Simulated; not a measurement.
# SbP, r2SCAN: a self-consistent calculation at fixed positions

Program: an electronic-structure code (development build), plane waves with its own PAW datasets. The cell is a known structure type with other elements put in, then strained and with its atoms displaced. It was generated, and needn't be a real material.

## Input

Lengths are in Å, energies in eV and positions fractional. Keys for the starting density, mixing and convergence are left out.

```yaml
crystal:
  lattice:
    - [0.063646, 3.015948, 2.956416]
    - [3.058328, 0.051001, 2.969061]
    - [3.067517, 3.037782, 0.041812]
  atoms:
    - { symbol: Sb, position: [0.996339, 0.003324, 0.001278] }
    - { symbol: P, position: [0.247481, 0.227794, 0.257498] }
kpoints:
  mp_grid: { grid: [5, 5, 5], shift: [0.5, 0.0, 0.0] }
magnetization:
  spin_polarized: false
scf:
  occupations: { method: fermi_dirac }
  lower_state_search: "off"
hamiltonian:
  pseudopotentials: { kind: paw }
  xc: r2scan
basis:
  ecutwfc: 500
```

## Result

- Free energy: -7257.0199 eV per cell, -3628.5099 eV per atom (its zero depends on the PAW datasets)
- Energy extrapolated to zero smearing: -7256.9983 eV per cell
- Valence electrons: 20
- k-points at the start of the run: 63
- Spin: not polarised

Electrons near each atom are the smooth valence density's integral over a sphere (radii in Å: Sb 1.40, P 1.39). The spheres may overlap, only waves up to 11 Å⁻¹ are summed, and the values aren't ionic charges.

| Atom | Electrons |
|---|---|
| Sb 1 | 13.12 |
| P 2 | 4.53 |

Long-wave Fourier components of the smooth valence density, as its integral over the cell times exp(-iG·r), in electrons:

| h k l | d, Å | Re | Im |
|---|---|---|---|
| 1 1 1 | 3.513 | 9.67 | 2.30 |
| 0 0 1 | 3.448 | 9.69 | -2.39 |
| 0 1 0 | 3.435 | 10.1 | -2.46 |
| 1 0 0 | 3.416 | 9.75 | -2.03 |
| 0 1 1 | 3.030 | 7.12 | -0.44 |
| 1 0 1 | 3.001 | 7.09 | 0.20 |
| 1 1 0 | 2.941 | 7.05 | -0.23 |
| 1 1 2 | 2.158 | 6.95 | -0.06 |
| 1 2 1 | 2.130 | 6.81 | -0.05 |
| 2 1 1 | 2.111 | 6.74 | 0.15 |
| 1 -1 0 | 2.107 | 6.70 | 0.21 |
| 1 0 -1 | 2.092 | 6.64 | 0.21 |
| 0 1 -1 | 2.091 | 6.63 | 0.00 |
| 1 2 2 | 1.844 | 5.28 | -0.26 |

This state isn't known to be the ground state.
